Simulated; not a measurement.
# Te2Se2Bi2AsSc, a composed functional: a self-consistent calculation at fixed positions

Program: an electronic-structure code (development build), plane waves with its own PAW datasets. The cell is a stack of two films. It was generated, and needn't be a real material.

## Input

Lengths are in Å, energies in eV and positions fractional. Keys for the starting density, mixing and convergence are left out.

```yaml
crystal:
  lattice:
    - [3.771591, 0.03701, 0.011859]
    - [-1.853744, 3.394659, 0.045543]
    - [0.051335, 0.257283, 16.599623]
  atoms:
    - { symbol: Te, position: [0.243226, 0.051924, 0.087063] }
    - { symbol: Te, position: [0.259178, 0.064761, 0.474707] }
    - { symbol: Se, position: [0.910452, 0.42136, 0.211054] }
    - { symbol: Se, position: [0.947524, 0.438837, 0.593912] }
    - { symbol: Bi, position: [0.560339, 0.749694, 0.310836] }
    - { symbol: Bi, position: [0.546322, 0.69378, 0.694578] }
    - { symbol: As, position: [0.561583, 0.616788, 0.828723] }
    - { symbol: Sc, position: [0.826271, 0.178127, 0.922653] }
kpoints:
  mp_grid: { grid: [5, 5, 1], shift: [0.0, 0.5, 0.5] }
magnetization:
  spin_polarized: false
scf:
  occupations: { method: fermi_dirac }
  lower_state_search: "off"
hamiltonian:
  pseudopotentials: { kind: paw }
  xc: { exchange: r2scan, correlation: pbe }
basis:
  ecutwfc: 500
```

## Result

- Free energy: -56765.7317 eV per cell, -7095.7165 eV per atom (its zero depends on the PAW datasets)
- Energy extrapolated to zero smearing: -56765.6580 eV per cell
- Valence electrons: 120
- k-points at the start of the run: 13
- Spin: not polarised

Electrons near each atom are the smooth valence density's integral over a sphere (radii in Å: Te 1.40, Se 1.40, Bi 1.40, As 1.40, Sc 1.40). The spheres may overlap, only waves up to 11 Å⁻¹ are summed, and the values aren't ionic charges.

| Atom | Electrons |
|---|---|
| Te 1 | 14.00 |
| Te 2 | 13.98 |
| Se 3 | 15.06 |
| Se 4 | 15.06 |
| Bi 5 | 12.73 |
| Bi 6 | 13.09 |
| As 7 | 14.57 |
| Sc 8 | 9.35 |

Long-wave Fourier components of the smooth valence density, as its integral over the cell times exp(-iG·r), in electrons:

| h k l | d, Å | Re | Im |
|---|---|---|---|
| 0 0 1 | 16.594 | -5.29 | 1.04 |
| 0 0 2 | 8.297 | -9.05 | -8.77 |
| 0 0 3 | 5.531 | -10.3 | 11.2 |
| 0 0 4 | 4.148 | -4.78 | -5.06 |
| 0 1 0 | 3.412 | -9.96 | 0.99 |
| 0 1 1 | 3.362 | -3.11 | -15.7 |
| 1 0 0 | 3.327 | -2.79 | 5.47 |
| 0 1 -1 | 3.322 | 13.7 | 6.47 |
| 0 0 5 | 3.319 | -9.39 | -16.1 |
| 1 0 1 | 3.275 | -10.6 | -6.33 |
| 1 -1 0 | 3.274 | -1.37 | 4.89 |
| 1 0 -1 | 3.250 | 6.68 | 15.9 |
| 1 -1 -1 | 3.218 | 16.9 | -9.31 |
| 1 -1 1 | 3.206 | -7.35 | 12.7 |

This state isn't known to be the ground state.
